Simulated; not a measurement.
# Ba4Mn2W2O12, PBE +U: a self-consistent calculation at fixed positions

Program: an electronic-structure code (development build), plane waves with its own PAW datasets. The cell is a known structure type with other elements put in, at an estimated volume. It was generated, and needn't be a real material.

## Input

Lengths are in Å, energies in eV and positions fractional. Keys for the starting density, mixing and convergence are left out.

```yaml
crystal:
  lattice:
    - [0.0, 8.09494343, 8.09494343]
    - [4.04747172, 0.0, 4.04747172]
    - [4.04747172, 4.04747172, 0.0]
  atoms:
    - { symbol: Ba, position: [0.125, 0.25, 0.25] }
    - { symbol: Ba, position: [0.625, 0.25, 0.25] }
    - { symbol: Ba, position: [0.375, 0.75, 0.75] }
    - { symbol: Ba, position: [0.875, 0.75, 0.75] }
    - { symbol: Mn, position: [0.0, 0.0, 0.0], spin: 4.5 }
    - { symbol: Mn, position: [0.5, 0.0, 0.0], spin: -4.5 }
    - { symbol: W, position: [0.25, 0.5, 0.5], spin: 1.0 }
    - { symbol: W, position: [0.75, 0.5, 0.5], spin: -1.0 }
    - { symbol: O, position: [0.368985, 0.26203, 0.26203] }
    - { symbol: O, position: [0.868985, 0.26203, 0.26203] }
    - { symbol: O, position: [0.131015, 0.73797, 0.26203] }
    - { symbol: O, position: [0.631015, 0.73797, 0.26203] }
    - { symbol: O, position: [0.131015, 0.73797, 0.73797] }
    - { symbol: O, position: [0.631015, 0.73797, 0.73797] }
    - { symbol: O, position: [0.368985, 0.26203, 0.73797] }
    - { symbol: O, position: [0.868985, 0.26203, 0.73797] }
    - { symbol: O, position: [0.131015, 0.26203, 0.73797] }
    - { symbol: O, position: [0.631015, 0.26203, 0.73797] }
    - { symbol: O, position: [0.368985, 0.73797, 0.26203] }
    - { symbol: O, position: [0.868985, 0.73797, 0.26203] }
kpoints:
  mp_grid: { grid: [2, 4, 4], shift: [0.0, 0.0, 0.0] }
magnetization:
  spin_polarized: true
scf:
  occupations: { method: fermi_dirac }
hamiltonian:
  pseudopotentials: { kind: paw }
  xc: pbe
  hubbard:
    projectors: all-electron-ortho-atomic
    sites: [{ species: Mn, l: d, u_eff: 5.27 }]
basis:
  ecutwfc: 420
```

## Result

- Free energy: -59191.7947 eV per cell, -2959.5897 eV per atom (its zero depends on the PAW datasets)
- Energy extrapolated to zero smearing: -59191.7947 eV per cell
- Valence electrons: 170
- k-points at the start of the run: 8
- Spin: collinear
- Total spin moment of the cell: about 0.0 μB

Electrons near each atom are the smooth valence density's integral over a sphere (radii in Å: Ba 1.40, Mn 1.40, W 1.40, O 0.95). The spheres may overlap, only waves up to 11 Å⁻¹ are summed, and the values aren't ionic charges. The spin moments are the program's own, from other spheres that don't overlap.

| Atom | Electrons | Spin moment, μB |
|---|---|---|
| Ba 1 | 7.43 | 0.00 |
| Ba 2 | 7.43 | 0.00 |
| Ba 3 | 7.43 | 0.00 |
| Ba 4 | 7.43 | 0.00 |
| Mn 5 | 14.38 | 4.17 |
| Mn 6 | 14.38 | -4.17 |
| W 7 | 13.53 | 0.00 |
| W 8 | 13.53 | 0.00 |
| O 9 | 5.76 | -0.01 |
| O 10 | 5.76 | 0.01 |
| O 11 | 5.76 | 0.01 |
| O 12 | 5.76 | -0.01 |
| O 13 | 5.76 | 0.01 |
| O 14 | 5.76 | -0.01 |
| O 15 | 5.76 | -0.01 |
| O 16 | 5.76 | 0.01 |
| O 17 | 5.76 | 0.01 |
| O 18 | 5.76 | -0.01 |
| O 19 | 5.76 | -0.01 |
| O 20 | 5.76 | 0.01 |

Long-wave Fourier components of the smooth valence density, as the integral over the cell of the density times exp(-iG·r), in electrons:

| h k l | d, Å | Re | Im |
|---|---|---|---|
| 0 0 1 | 4.674 | -0.25 | 0.00 |
| 0 1 0 | 4.674 | -0.25 | 0.00 |
| 2 1 1 | 4.674 | -0.25 | 0.00 |
| 2 0 0 | 4.674 | -0.25 | 0.00 |
| 0 1 1 | 4.048 | 42.1 | 0.00 |
| 2 0 1 | 4.048 | 42.1 | 0.00 |
| 2 1 0 | 4.048 | 42.1 | 0.00 |
| 2 1 2 | 2.862 | 29.0 | 0.00 |
| 2 2 1 | 2.862 | 29.0 | 0.00 |
| 0 1 -1 | 2.862 | 29.0 | 0.00 |
| 4 1 1 | 2.862 | 29.0 | 0.00 |
| 2 0 -1 | 2.862 | 29.0 | 0.00 |
| 2 -1 0 | 2.862 | 29.0 | 0.00 |
| 2 0 2 | 2.441 | 8.27 | 0.00 |

This state isn't known to be the ground state.
